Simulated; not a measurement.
# Se2Cu2Ce2, PBE +U: a self-consistent calculation at fixed positions

Program: an electronic-structure code (development build), plane waves with its own PAW datasets. The cell is a known structure type with other elements put in, then strained and with its atoms displaced. It was generated, and needn't be a real material.

## Input

Lengths are in Å, energies in eV and positions fractional. Keys for the starting density, mixing and convergence are left out.

```yaml
crystal:
  lattice:
    - [4.504934, -0.023262, 0.030658]
    - [-2.272613, 3.861403, 0.001214]
    - [0.054196, 0.033768, 7.780994]
  atoms:
    - { symbol: Se, position: [0.333668, 0.669648, 0.771925] }
    - { symbol: Se, position: [0.675486, 0.2957, 0.254199] }
    - { symbol: Cu, position: [0.349167, 0.598581, 0.24374], spin: 1.0 }
    - { symbol: Cu, position: [0.717411, 0.3869, 0.75353], spin: 1.0 }
    - { symbol: Ce, position: [0.031626, 0.048119, 0.022967], spin: 1.0 }
    - { symbol: Ce, position: [0.87931, 0.871563, 0.528439], spin: 1.0 }
kpoints:
  mp_grid: { grid: [5, 5, 3], shift: [0.0, 0.5, 0.0] }
magnetization:
  spin_polarized: true
scf:
  occupations: { method: fermi_dirac, width: 0.0514 }
hamiltonian:
  pseudopotentials: { kind: paw }
  xc: pbe
  hubbard:
    projectors: all-electron-ortho-atomic
    sites:
      - { species: Ce, l: f, u_eff: 3.19 }
      - { species: Cu, l: d, u_eff: 6.82 }
basis:
  ecutwfc: 420
```

## Result

- Free energy: -37340.5454 eV per cell, -6223.4242 eV per atom (its zero depends on the PAW datasets)
- Energy extrapolated to zero smearing: -37340.5282 eV per cell
- Valence electrons: 94
- k-points at the start of the run: 38
- Spin: collinear
- Total spin moment of the cell: about 2.3 μB

Electrons near each atom are the smooth valence density's integral over a sphere (radii in Å: Se 1.40, Cu 1.40, Ce 1.40). The spheres may overlap, only waves up to 11 Å⁻¹ are summed, and the values aren't ionic charges. The spin moments are the program's own, from other spheres that don't overlap.

| Atom | Electrons | Spin moment, μB |
|---|---|---|
| Se 1 | 15.15 | -0.01 |
| Se 2 | 15.10 | -0.01 |
| Cu 3 | 18.61 | 0.01 |
| Cu 4 | 18.68 | 0.01 |
| Ce 5 | 9.35 | 0.98 |
| Ce 6 | 9.40 | 0.98 |

Long-wave Fourier components of the smooth valence density, as its integral over the cell times exp(-iG·r), in electrons:

| h k l | d, Å | Re | Im |
|---|---|---|---|
| 0 0 1 | 7.780 | 2.83 | 0.22 |
| 1 -1 0 | 3.906 | -10.3 | 4.58 |
| 0 0 2 | 3.890 | -44.3 | -0.73 |
| 1 0 0 | 3.870 | -13.5 | 6.26 |
| 0 1 0 | 3.849 | -24.2 | 0.54 |
| 1 -1 1 | 3.501 | 10.3 | -1.96 |
| 1 0 1 | 3.488 | -7.56 | -1.66 |
| 1 -1 -1 | 3.480 | -11.8 | 7.62 |
| 0 1 1 | 3.462 | -3.47 | -5.38 |
| 1 0 -1 | 3.443 | 8.28 | -12.1 |
| 0 1 -1 | 3.438 | 3.53 | -2.26 |
| 1 -1 2 | 2.767 | 26.4 | -7.57 |
| 1 0 2 | 2.766 | 28.1 | -4.34 |
| 0 1 2 | 2.748 | 35.5 | 0.66 |

This state isn't known to be the ground state. An open f shell has many self-consistent states, and a run often ends in a higher one.
